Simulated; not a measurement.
# Ca4Ga4Pt4, PBE: a self-consistent calculation at fixed positions

Program: an electronic-structure code (development build), plane waves with its own PAW datasets. The cell is strained, with displaced atoms. It was generated, and needn't be a real material.

## Input

Lengths are in Å, energies in eV and positions fractional. Keys for the starting density, mixing and convergence are left out.

```yaml
crystal:
  lattice:
    - [7.187701, 0.054081, 0.006378]
    - [0.033342, 4.352712, 0.021827]
    - [0.006743, 0.03743, 7.39914]
  atoms:
    - { symbol: Ca, position: [0.987489, 0.244188, 0.686733] }
    - { symbol: Ca, position: [0.489669, 0.74582, 0.1925] }
    - { symbol: Ca, position: [0.501708, 0.262131, 0.808468] }
    - { symbol: Ca, position: [0.988627, 0.757152, 0.297386] }
    - { symbol: Ga, position: [0.183538, 0.214268, 0.072083] }
    - { symbol: Ga, position: [0.334809, 0.75104, 0.583069] }
    - { symbol: Ga, position: [0.674997, 0.255553, 0.415959] }
    - { symbol: Ga, position: [0.840154, 0.740927, 0.929218] }
    - { symbol: Pt, position: [0.308085, 0.261867, 0.393774] }
    - { symbol: Pt, position: [0.194189, 0.741711, 0.907767] }
    - { symbol: Pt, position: [0.806702, 0.249585, 0.106038] }
    - { symbol: Pt, position: [0.713905, 0.739285, 0.591005] }
kpoints:
  mp_grid: { grid: [3, 4, 3], shift: [0.5, 0.5, 0.0] }
magnetization:
  spin_polarized: false
scf:
  occupations: { method: fermi_dirac }
  lower_state_search: "off"
hamiltonian:
  pseudopotentials: { kind: paw }
  xc: pbe
basis:
  ecutwfc: 420
```

## Result

- Free energy: -72501.9276 eV per cell, -6041.8273 eV per atom (its zero depends on the PAW datasets)
- Energy extrapolated to zero smearing: -72501.8085 eV per cell
- Valence electrons: 164
- k-points at the start of the run: 18
- Spin: not polarised

Electrons near each atom are the smooth valence density's integral over a sphere (radii in Å: Ca 1.40, Ga 1.40, Pt 1.40). The spheres may overlap, only waves up to 11 Å⁻¹ are summed, and the values aren't ionic charges.

| Atom | Electrons |
|---|---|
| Ca 1 | 8.55 |
| Ca 2 | 8.60 |
| Ca 3 | 8.54 |
| Ca 4 | 8.61 |
| Ga 5 | 12.34 |
| Ga 6 | 12.16 |
| Ga 7 | 12.33 |
| Ga 8 | 12.28 |
| Pt 9 | 17.09 |
| Pt 10 | 17.15 |
| Pt 11 | 17.13 |
| Pt 12 | 17.10 |

Long-wave Fourier components of the smooth valence density, as the integral over the cell of the density times exp(-iG·r), in electrons:

| h k l | d, Å | Re | Im |
|---|---|---|---|
| 0 0 1 | 7.399 | 1.09 | -2.94 |
| 1 0 0 | 7.187 | 1.56 | 0.99 |
| 1 0 1 | 5.160 | 24.1 | -2.39 |
| 1 0 -1 | 5.151 | 23.1 | -4.69 |
| 0 1 0 | 4.352 | -1.39 | 0.29 |
| 0 1 1 | 3.768 | -21.8 | -0.93 |
| 1 1 0 | 3.748 | 2.61 | 0.35 |
| 0 1 -1 | 3.735 | 26.3 | 2.39 |
| 0 0 2 | 3.699 | 19.0 | -0.92 |
| 1 -1 0 | 3.698 | 1.90 | -4.66 |
| 2 0 0 | 3.594 | -36.0 | 7.96 |
| 1 1 1 | 3.357 | 7.14 | -0.15 |
| 1 1 -1 | 3.331 | 7.12 | 0.14 |
| 1 -1 -1 | 3.318 | -7.02 | -1.69 |

This state isn't known to be the ground state.
